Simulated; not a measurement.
# N2CeSr, a composed functional: a self-consistent calculation at fixed positions

Program: an electronic-structure code (development build), plane waves with its own PAW datasets. The cell matches entry 1532026 of the Crystallography Open Database, at 1.045 times its volume per atom.

## Input

Lengths are in Å, energies in eV and positions fractional. Keys for the starting density, mixing and convergence are left out.

```yaml
crystal:
  lattice:
    - [1.837736, 3.183052, 0.0]
    - [-1.837736, 3.183052, 0.0]
    - [-1.837736, 1.061014, 6.074708]
  atoms:
    - { symbol: "N", position: [0.2361, 0.5278, 0.7083] }
    - { symbol: "N", position: [0.7639, 0.4722, 0.2917] }
    - { symbol: Ce, position: [0.5, 0.0, 0.5] }
    - { symbol: Sr, position: [0.0, 0.0, 0.0] }
kpoints:
  mp_grid: { grid: [4, 4, 2], shift: [0, 0, 0] }
magnetization:
  spin_polarized: false
scf:
  occupations: { method: methfessel_paxton, width: 0.0927 }
hamiltonian:
  pseudopotentials: { kind: paw }
  xc:
    exchange: hjs_pbesol
    correlation: pbesol
    exx: { coeff: 0.236, omega: 0.158 }
basis:
  ecutwfc: 420
```

## Result

The hybrid ran on the mesh above. Its free energy and density were then corrected to a 6×6×3 mesh, by adding the change that a PBEsol run showed between the two meshes.

- Free energy: -10783.7636 eV per cell, -2695.9409 eV per atom (its zero depends on the PAW datasets)
- Valence electrons: 32
- k-points at the start of the run: 14
- Spin: not polarised

Electrons near each atom are the smooth valence density's integral over a sphere (radii in Å: N 1.02, Ce 1.40, Sr 1.40). The spheres may overlap, only waves up to 11 Å⁻¹ are summed, and the values aren't ionic charges.

| Atom | Electrons |
|---|---|
| N 1 | 4.74 |
| N 2 | 4.74 |
| Ce 3 | 9.29 |
| Sr 4 | 8.09 |

Long-wave Fourier components of the smooth valence density, as its integral over the cell times exp(-iG·r), in electrons:

| h k l | d, Å | Re | Im |
|---|---|---|---|
| 0 0 1 | 6.075 | -3.72 | 0.00 |
| 0 1 1 | 3.136 | 0.79 | 0.00 |
| 1 0 0 | 3.136 | 0.79 | 0.00 |
| 1 1 0 | 3.136 | 0.79 | 0.00 |
| 0 0 2 | 3.037 | 3.07 | 0.00 |
| 1 0 -1 | 3.005 | 2.19 | 0.00 |
| 1 1 1 | 3.005 | 2.19 | 0.00 |
| 0 1 0 | 3.005 | 2.19 | 0.00 |
| 0 1 2 | 2.609 | 13.0 | 0.00 |
| 1 0 1 | 2.609 | 13.0 | 0.00 |
| 1 1 -1 | 2.609 | 13.0 | 0.00 |
| 1 0 -2 | 2.397 | 2.94 | 0.00 |
| 1 1 2 | 2.397 | 2.94 | 0.00 |
| 0 1 -1 | 2.397 | 2.94 | 0.00 |

This state isn't known to be the ground state.
